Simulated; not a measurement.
# Cs4Sb2Ag2Cl11Br, a composed functional: a self-consistent calculation at fixed positions

Program: an electronic-structure code (development build), plane waves with its own PAW datasets. The cell is a crystal's, with a point defect. It was generated, and needn't be a real material.

## Input

Lengths are in Å, energies in eV and positions fractional. Keys for the starting density, mixing and convergence are left out.

```yaml
crystal:
  lattice:
    - [-5.273782, 10.814976, 5.396022]
    - [5.128693, 0.108936, 5.033061]
    - [5.27636, 5.428142, -0.038731]
  atoms:
    - { symbol: Cs, position: [0.117765, 0.37528, 0.256585] }
    - { symbol: Cs, position: [0.619445, 0.870793, 0.252212] }
    - { symbol: Cs, position: [0.374267, 0.125251, 0.755657] }
    - { symbol: Cs, position: [0.875836, 0.631366, 0.771267] }
    - { symbol: Sb, position: [0.005535, 0.009891, 0.987577] }
    - { symbol: Sb, position: [0.496697, 0.492405, 0.007227] }
    - { symbol: Ag, position: [0.248805, 0.763651, 0.508389] }
    - { symbol: Ag, position: [0.754148, 0.244457, 0.497609] }
    - { symbol: Cl, position: [0.377801, 0.625802, 0.255662] }
    - { symbol: Cl, position: [0.876293, 0.136025, 0.239707] }
    - { symbol: Cl, position: [0.121053, 0.875707, 0.249619] }
    - { symbol: Cl, position: [0.627704, 0.376797, 0.246097] }
    - { symbol: Cl, position: [0.118602, 0.890946, 0.747185] }
    - { symbol: Cl, position: [0.622585, 0.371614, 0.75487] }
    - { symbol: Cl, position: [0.376417, 0.609269, 0.758677] }
    - { symbol: Cl, position: [0.87826, 0.117978, 0.760623] }
    - { symbol: Cl, position: [0.119793, 0.367167, 0.755646] }
    - { symbol: Cl, position: [0.613791, 0.868693, 0.773235] }
    - { symbol: Br, position: [0.382644, 0.140678, 0.245725] }
    - { symbol: Cl, position: [0.87668, 0.638577, 0.238867] }
kpoints:
  mp_grid: { grid: [2, 3, 3], shift: [0.0, 0.0, 0.5] }
magnetization:
  spin_polarized: false
scf:
  occupations: { method: fermi_dirac }
  lower_state_search: "off"
hamiltonian:
  pseudopotentials: { kind: paw }
  xc: { exchange: r2scan, correlation: pbe }
basis:
  ecutwfc: 500
```

## Result

- Free energy: -65687.6286 eV per cell, -3284.3814 eV per atom (its zero depends on the PAW datasets)
- Energy extrapolated to zero smearing: -65687.6285 eV per cell
- Valence electrons: 188
- k-points at the start of the run: 10
- Spin: not polarised

Electrons near each atom are the smooth valence density's integral over a sphere (radii in Å: Cs 1.40, Sb 1.40, Ag 1.40, Cl 1.28, Br 1.40). The spheres may overlap, only waves up to 11 Å⁻¹ are summed, and the values aren't ionic charges.

| Atom | Electrons |
|---|---|
| Cs 1 | 6.69 |
| Cs 2 | 6.69 |
| Cs 3 | 6.69 |
| Cs 4 | 6.69 |
| Sb 5 | 12.92 |
| Sb 6 | 12.96 |
| Ag 7 | 17.94 |
| Ag 8 | 17.92 |
| Cl 9 | 6.27 |
| Cl 10 | 6.28 |
| Cl 11 | 6.26 |
| Cl 12 | 6.25 |
| Cl 13 | 6.31 |
| Cl 14 | 6.26 |
| Cl 15 | 6.26 |
| Cl 16 | 6.27 |
| Cl 17 | 6.32 |
| Cl 18 | 6.29 |
| Br 19 | 6.32 |
| Cl 20 | 6.28 |

Long-wave Fourier components of the smooth valence density, as its integral over the cell times exp(-iG·r), in electrons:

| h k l | d, Å | Re | Im |
|---|---|---|---|
| 1 0 0 | 12.362 | 0.76 | -0.33 |
| 1 0 1 | 6.456 | 1.61 | 2.60 |
| 0 1 1 | 6.285 | -2.26 | 2.03 |
| 2 0 0 | 6.181 | -4.24 | 0.12 |
| 0 0 1 | 6.127 | -5.13 | 1.14 |
| 0 1 0 | 6.112 | 1.81 | -1.96 |
| 1 1 1 | 6.060 | -9.40 | 1.52 |
| 1 -1 0 | 5.897 | -6.37 | -0.18 |
| 2 0 1 | 5.389 | 55.3 | 0.49 |
| 1 -1 -1 | 5.235 | 54.8 | -1.16 |
| 1 1 0 | 5.138 | 55.6 | -1.72 |
| 2 1 1 | 4.866 | 1.69 | -2.00 |
| 1 0 -1 | 4.858 | -2.37 | 0.04 |
| 2 -1 0 | 4.776 | -1.66 | -1.51 |

This state isn't known to be the ground state.
